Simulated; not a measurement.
# CNH5, r2SCAN: a self-consistent calculation at fixed positions

Program: an electronic-structure code (development build), plane waves with its own PAW datasets. The system is an isolated atom, molecule or cluster in a periodic box.

## Input

Lengths are in Å, energies in eV and positions fractional. Keys for the starting density, mixing and convergence are left out.

```yaml
crystal:
  lattice:
    - [9.509856, 0.0, 0.0]
    - [0.0, 9.791519, 0.0]
    - [0.0, 0.0, 8.727033]
  atoms:
    - { symbol: C, position: [0.445035736, 0.464914814, 0.516392055] }
    - { symbol: "N", position: [0.574471594, 0.542436055, 0.554852801] }
    - { symbol: H, position: [0.369372998, 0.489283714, 0.597493924] }
    - { symbol: H, position: [0.477368423, 0.358747593, 0.523795002] }
    - { symbol: H, position: [0.415885923, 0.485955017, 0.402506076] }
    - { symbol: H, position: [0.630627002, 0.558255101, 0.447714564] }
    - { symbol: H, position: [0.537137222, 0.641252407, 0.575647342] }
kpoints:
  mp_grid: { grid: [1, 1, 1], shift: [0.0, 0.0, 0.0] }
magnetization:
  spin_polarized: false
scf:
  occupations: { method: fermi_dirac, width: 0.0695 }
  lower_state_search: "off"
hamiltonian:
  pseudopotentials: { kind: paw }
  xc: r2scan
basis:
  ecutwfc: 500
```

## Result

- Free energy: -716.9597 eV per cell, -102.4228 eV per atom (its zero depends on the PAW datasets)
- Energy extrapolated to zero smearing: -716.9597 eV per cell
- Valence electrons: 14
- k-points at the start of the run: 1
- Spin: not polarised

Electrons near each atom are the smooth valence density's integral over a sphere (radii in Å: C 1.06, N 1.02, H 0.66). The spheres may overlap, only waves up to 11 Å⁻¹ are summed, and the values aren't ionic charges.

| Atom | Electrons |
|---|---|
| C 1 | 4.78 |
| N 2 | 5.35 |
| H 3 | 0.95 |
| H 4 | 0.89 |
| H 5 | 0.94 |
| H 6 | 0.86 |
| H 7 | 0.93 |

Long-wave Fourier components of the smooth valence density, as its integral over the cell times exp(-iG·r), in electrons:

| h k l | d, Å | Re | Im |
|---|---|---|---|
| 0 1 0 | 9.791 | -12.4 | 0.56 |
| 1 0 0 | 9.510 | -11.8 | 0.58 |
| 0 0 1 | 8.727 | -12.4 | 2.40 |
| 1 1 0 | 6.822 | 9.03 | -0.85 |
| 1 -1 0 | 6.822 | 11.8 | -0.08 |
| 0 1 1 | 6.515 | 10.6 | -2.50 |
| 0 1 -1 | 6.515 | 11.5 | 1.67 |
| 1 0 1 | 6.430 | 10.0 | -2.57 |
| 1 0 -1 | 6.430 | 11.0 | 1.49 |
| 1 1 1 | 5.375 | -7.21 | 2.22 |
| 1 1 -1 | 5.375 | -8.89 | -0.79 |
| 1 -1 1 | 5.375 | -10.5 | 2.17 |
| 1 -1 -1 | 5.375 | -10.6 | -1.81 |
| 0 2 0 | 4.896 | 8.75 | -1.00 |

This state isn't known to be the ground state.
